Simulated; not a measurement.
# Ti4P4, r2SCAN: a self-consistent calculation at fixed positions

Program: an electronic-structure code (development build), plane waves with its own PAW datasets. The cell is a slab in vacuum. It was generated, and needn't be a real material.

## Input

Lengths are in Å, energies in eV and positions fractional. Keys for the starting density, mixing and convergence are left out.

```yaml
crystal:
  lattice:
    - [11.777203, 0.0, 0.0]
    - [0.099643, -3.715076, 0.0]
    - [0.0, 0.0, 17.08854325]
  atoms:
    - { symbol: Ti, position: [0.128433, 0.552986, 0.44208461] }
    - { symbol: Ti, position: [0.635552, 0.033691, 0.51288809] }
    - { symbol: Ti, position: [0.364552, 0.54451, 0.43499508] }
    - { symbol: Ti, position: [0.881769, 0.043785, 0.50280241] }
    - { symbol: P, position: [0.999507, 0.554772, 0.56500492] }
    - { symbol: P, position: [0.508853, 0.545593, 0.55703525] }
    - { symbol: P, position: [0.253008, 0.058908, 0.50434474] }
    - { symbol: P, position: [0.747018, 0.546533, 0.44500811] }
kpoints:
  mp_grid: { grid: [2, 5, 1], shift: [0.0, 0.0, 0.0] }
magnetization:
  spin_polarized: false
scf:
  occupations: { method: fermi_dirac }
hamiltonian:
  pseudopotentials: { kind: paw }
  xc: r2scan
basis:
  ecutwfc: 500
```

## Result

- Free energy: -13051.3277 eV per cell, -1631.4160 eV per atom (its zero depends on the PAW datasets)
- Energy extrapolated to zero smearing: -13051.1663 eV per cell
- Valence electrons: 68
- k-points at the start of the run: 6
- Spin: not polarised

Electrons near each atom are the smooth valence density's integral over a sphere (radii in Å: Ti 1.40, P 1.39). The spheres may overlap, only waves up to 11 Å⁻¹ are summed, and the values aren't ionic charges.

| Atom | Electrons |
|---|---|
| Ti 1 | 10.60 |
| Ti 2 | 10.72 |
| Ti 3 | 10.60 |
| Ti 4 | 10.64 |
| P 5 | 4.33 |
| P 6 | 4.35 |
| P 7 | 4.37 |
| P 8 | 4.45 |

Long-wave Fourier components of the smooth valence density, as its integral over the cell times exp(-iG·r), in electrons:

| h k l | d, Å | Re | Im |
|---|---|---|---|
| 0 0 1 | 17.088 | -63.7 | -5.40 |
| 1 0 0 | 11.773 | 1.13 | -0.19 |
| 1 0 1 | 9.695 | -6.47 | -0.73 |
| 1 0 -1 | 9.695 | 4.20 | -0.62 |
| 0 0 2 | 8.544 | 52.2 | 9.51 |
| 1 0 2 | 6.915 | 10.7 | 3.31 |
| 1 0 -2 | 6.915 | -8.41 | 2.71 |
| 2 0 0 | 5.886 | -2.43 | -0.43 |
| 0 0 3 | 5.696 | -37.2 | -11.6 |
| 2 0 1 | 5.566 | 3.57 | 5.34 |
| 2 0 -1 | 5.566 | 1.46 | -4.32 |
| 1 0 3 | 5.128 | -13.3 | -7.00 |
| 1 0 -3 | 5.128 | 10.8 | -5.37 |
| 2 0 2 | 4.848 | -4.53 | -8.82 |

This state isn't known to be the ground state.
